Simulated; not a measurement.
# Cm2Cl6, PBE +U: a self-consistent calculation at fixed positions

Program: an electronic-structure code (development build), plane waves with its own PAW datasets. The cell is strained, with displaced atoms. It was generated, and needn't be a real material.

## Input

Lengths are in Å, energies in eV and positions fractional. Keys for the starting density, mixing and convergence are left out.

```yaml
crystal:
  lattice:
    - [3.950553, 6.54751, -0.179339]
    - [-3.568131, 6.326719, -0.228404]
    - [0.027845, -0.133598, 4.022265]
  atoms:
    - { symbol: Cm, position: [0.302839, 0.368632, 0.254957] }
    - { symbol: Cm, position: [0.656321, 0.688461, 0.729866] }
    - { symbol: Cl, position: [0.383984, 0.934251, 0.232299] }
    - { symbol: Cl, position: [0.061425, 0.320719, 0.745009] }
    - { symbol: Cl, position: [0.666569, 0.398531, 0.246729] }
    - { symbol: Cl, position: [0.596304, 0.092065, 0.745821] }
    - { symbol: Cl, position: [0.904329, 0.715324, 0.235733] }
    - { symbol: Cl, position: [0.307138, 0.57974, 0.71149] }
kpoints:
  mp_grid: { grid: [3, 3, 5], shift: [0.5, 0.0, 0.0] }
magnetization:
  spin_polarized: true
scf:
  occupations: { method: fermi_dirac, width: 0.1432 }
hamiltonian:
  pseudopotentials: { kind: paw }
  xc: pbe
  hubbard:
    projectors: atomic
    sites: [{ species: Cm, l: f, u: 2.88, j: 0.94 }]
basis:
  ecutwfc: 420
```

## Result

- Free energy: -38881.1429 eV per cell, -4860.1429 eV per atom (its zero depends on the PAW datasets)
- Energy extrapolated to zero smearing: -38881.1428 eV per cell
- Valence electrons: 78
- k-points at the start of the run: 23
- Spin: collinear
- Total spin moment of the cell: about 14.0 μB

Electrons near each atom are the smooth valence density's integral over a sphere (radii in Å: Cm 1.40, Cl 1.28). The spheres may overlap, only waves up to 11 Å⁻¹ are summed, and the values aren't ionic charges. The spin moments are the program's own, from other spheres that don't overlap.

| Atom | Electrons | Spin moment, μB |
|---|---|---|
| Cm 1 | 15.41 | 6.34 |
| Cm 2 | 15.23 | 6.69 |
| Cl 3 | 6.28 | -0.01 |
| Cl 4 | 6.26 | 0.00 |
| Cl 5 | 6.27 | 0.00 |
| Cl 6 | 6.28 | 0.00 |
| Cl 7 | 6.28 | 0.00 |
| Cl 8 | 6.45 | 0.01 |

Long-wave Fourier components of the smooth valence density, as its integral over the cell times exp(-iG·r), in electrons:

| h k l | d, Å | Re | Im |
|---|---|---|---|
| 1 0 0 | 6.656 | -17.5 | -1.57 |
| 1 1 0 | 6.418 | -19.1 | 2.50 |
| 0 1 0 | 6.319 | -19.2 | 1.65 |
| 0 0 1 | 4.016 | -2.29 | -0.21 |
| 2 1 0 | 3.817 | 13.1 | 1.05 |
| 1 -1 0 | 3.754 | 13.4 | 6.02 |
| 1 2 0 | 3.626 | 10.7 | -6.74 |
| 1 1 -1 | 3.509 | -12.3 | 1.55 |
| 1 0 -1 | 3.468 | 14.1 | 1.73 |
| 0 1 -1 | 3.462 | 12.4 | -2.75 |
| 1 0 1 | 3.409 | -11.7 | -1.51 |
| 2 0 0 | 3.328 | -11.0 | -2.90 |
| 0 1 1 | 3.321 | -8.33 | 1.09 |
| 1 1 1 | 3.308 | 11.5 | -1.59 |

This state isn't known to be the ground state. An open f shell has many self-consistent states, and a run often ends in a higher one.
